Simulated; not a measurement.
# Tm2Ge4, PBE +U: a self-consistent calculation at fixed positions

Program: an electronic-structure code (development build), plane waves with its own PAW datasets. The cell is strained, with displaced atoms. It was generated, and needn't be a real material.

## Input

Lengths are in Å, energies in eV and positions fractional. Keys for the starting density, mixing and convergence are left out.

```yaml
crystal:
  lattice:
    - [4.157959, 0.012676, -0.001233]
    - [2.054054, -8.141409, -0.067316]
    - [0.001191, -0.032761, -3.992521]
  atoms:
    - { symbol: Tm, position: [0.097686, 0.800582, 0.74338], spin: 2.0 }
    - { symbol: Tm, position: [0.88229, 0.204066, 0.23862], spin: -2.0 }
    - { symbol: Ge, position: [0.759831, 0.501801, 0.744278] }
    - { symbol: Ge, position: [0.253019, 0.492382, 0.251037] }
    - { symbol: Ge, position: [0.448038, 0.101174, 0.741371] }
    - { symbol: Ge, position: [0.553682, 0.895501, 0.247957] }
kpoints:
  mp_grid: { grid: [5, 3, 5], shift: [0.5, 0.5, 0.0] }
magnetization:
  spin_polarized: true
scf:
  occupations: { method: gaussian, width: 0.0134 }
hamiltonian:
  pseudopotentials: { kind: paw }
  xc: pbe
  hubbard:
    projectors: all-electron-ortho-atomic
    sites: [{ species: Tm, l: f, u_eff: 2.61 }]
basis:
  ecutwfc: 420
```

## Result

- Free energy: -43004.8116 eV per cell, -7167.4686 eV per atom (its zero depends on the PAW datasets)
- Energy extrapolated to zero smearing: -43004.8107 eV per cell
- Valence electrons: 102
- k-points at the start of the run: 38
- Spin: collinear
- Total spin moment of the cell: about -0.1 μB

Electrons near each atom are the smooth valence density's integral over a sphere (radii in Å: Tm 1.40, Ge 1.40). The spheres may overlap, only waves up to 11 Å⁻¹ are summed, and the values aren't ionic charges. The spin moments are the program's own, from other spheres that don't overlap.

| Atom | Electrons | Spin moment, μB |
|---|---|---|
| Tm 1 | 20.83 | 1.43 |
| Tm 2 | 20.84 | -1.45 |
| Ge 3 | 12.69 | -0.01 |
| Ge 4 | 12.70 | -0.01 |
| Ge 5 | 12.98 | -0.01 |
| Ge 6 | 12.97 | 0.00 |

Long-wave Fourier components of the smooth valence density, as the integral over the cell of the density times exp(-iG·r), in electrons:

| h k l | d, Å | Re | Im |
|---|---|---|---|
| 0 1 0 | 8.147 | 7.59 | -0.45 |
| 0 2 0 | 4.073 | -1.54 | 1.83 |
| 1 0 0 | 4.035 | 7.60 | 1.89 |
| 1 1 0 | 4.023 | 7.73 | 1.38 |
| 0 0 1 | 3.992 | -0.40 | 0.00 |
| 0 1 1 | 3.608 | -20.4 | -0.83 |
| 0 1 -1 | 3.562 | 20.8 | -2.05 |
| 1 -1 0 | 3.311 | -23.2 | -0.78 |
| 1 2 0 | 3.292 | -19.3 | -0.51 |
| 0 2 1 | 2.875 | 0.93 | 0.53 |
| 1 0 -1 | 2.843 | -5.79 | -0.93 |
| 1 1 1 | 2.840 | -3.21 | -2.09 |
| 1 0 1 | 2.833 | 7.04 | 2.98 |
| 0 2 -1 | 2.828 | -2.74 | -1.25 |

A later search on this cell and these settings reached a lower state, so the state above isn't the ground state. An open f shell has many self-consistent states, and a run often ends in a higher one.
